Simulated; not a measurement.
# Pd4Se4Sb4, r2SCAN: a self-consistent calculation at fixed positions

Program: an electronic-structure code (development build), plane waves with its own PAW datasets. The cell is a crystal's, with a point defect. It was generated, and needn't be a real material.

## Input

Lengths are in Å, energies in eV and positions fractional. Keys for the starting density, mixing and convergence are left out.

```yaml
crystal:
  lattice:
    - [6.276917, 0.0528, 0.028625]
    - [0.0528, 6.184077, -0.176558]
    - [0.028625, -0.176558, 6.525636]
  atoms:
    - { symbol: Pd, position: [0.997721, 0.992515, 0.995159] }
    - { symbol: Pd, position: [0.514343, 0.005011, 0.504096] }
    - { symbol: Pd, position: [0.500866, 0.528517, 0.006643] }
    - { symbol: Se, position: [0.036392, 0.485039, 0.502989] }
    - { symbol: Sb, position: [0.613401, 0.590263, 0.606225] }
    - { symbol: Sb, position: [0.88113, 0.393786, 0.115756] }
    - { symbol: Sb, position: [0.125056, 0.891229, 0.385434] }
    - { symbol: Sb, position: [0.38661, 0.132925, 0.882278] }
    - { symbol: Se, position: [0.359315, 0.404209, 0.373886] }
    - { symbol: Pd, position: [0.120458, 0.607791, 0.865039] }
    - { symbol: Se, position: [0.875415, 0.134304, 0.630418] }
    - { symbol: Se, position: [0.624472, 0.869786, 0.122938] }
kpoints:
  mp_grid: { grid: [3, 3, 3], shift: [0.5, 0.5, 0.5] }
magnetization:
  spin_polarized: false
scf:
  occupations: { method: gaussian, width: 0.0328 }
  lower_state_search: "off"
hamiltonian:
  pseudopotentials: { kind: paw }
  xc: r2scan
basis:
  ecutwfc: 500
```

## Result

- Free energy: -75852.1709 eV per cell, -6321.0142 eV per atom (its zero depends on the PAW datasets)
- Energy extrapolated to zero smearing: -75852.1690 eV per cell
- Valence electrons: 196
- k-points at the start of the run: 14
- Spin: not polarised

Electrons near each atom are the smooth valence density's integral over a sphere (radii in Å: Pd 1.40, Se 1.40, Sb 1.40). The spheres may overlap, only waves up to 11 Å⁻¹ are summed, and the values aren't ionic charges.

| Atom | Electrons |
|---|---|
| Pd 1 | 17.38 |
| Pd 2 | 17.38 |
| Pd 3 | 17.54 |
| Se 4 | 15.37 |
| Sb 5 | 13.13 |
| Sb 6 | 13.10 |
| Sb 7 | 13.05 |
| Sb 8 | 13.06 |
| Se 9 | 15.32 |
| Pd 10 | 17.37 |
| Se 11 | 15.11 |
| Se 12 | 15.14 |

Long-wave Fourier components of the smooth valence density, as the integral over the cell of the density times exp(-iG·r), in electrons:

| h k l | d, Å | Re | Im |
|---|---|---|---|
| 0 0 1 | 6.518 | 2.31 | 2.48 |
| 1 0 0 | 6.276 | -0.43 | -3.75 |
| 0 1 0 | 6.176 | -5.27 | 1.05 |
| 0 1 -1 | 4.613 | -4.84 | 8.40 |
| 1 0 1 | 4.543 | 2.60 | 9.35 |
| 1 0 -1 | 4.499 | 2.02 | -2.93 |
| 1 1 0 | 4.441 | 2.04 | 6.08 |
| 1 -1 0 | 4.364 | 0.45 | 12.9 |
| 0 1 1 | 4.364 | 2.83 | 7.87 |
| 1 1 -1 | 3.728 | 17.7 | -6.35 |
| 1 -1 1 | 3.706 | 20.4 | -10.9 |
| 1 1 1 | 3.615 | 10.6 | 1.30 |
| 1 -1 -1 | 3.552 | 16.5 | 4.12 |
| 0 0 2 | 3.259 | 51.7 | -0.31 |

This state isn't known to be the ground state.
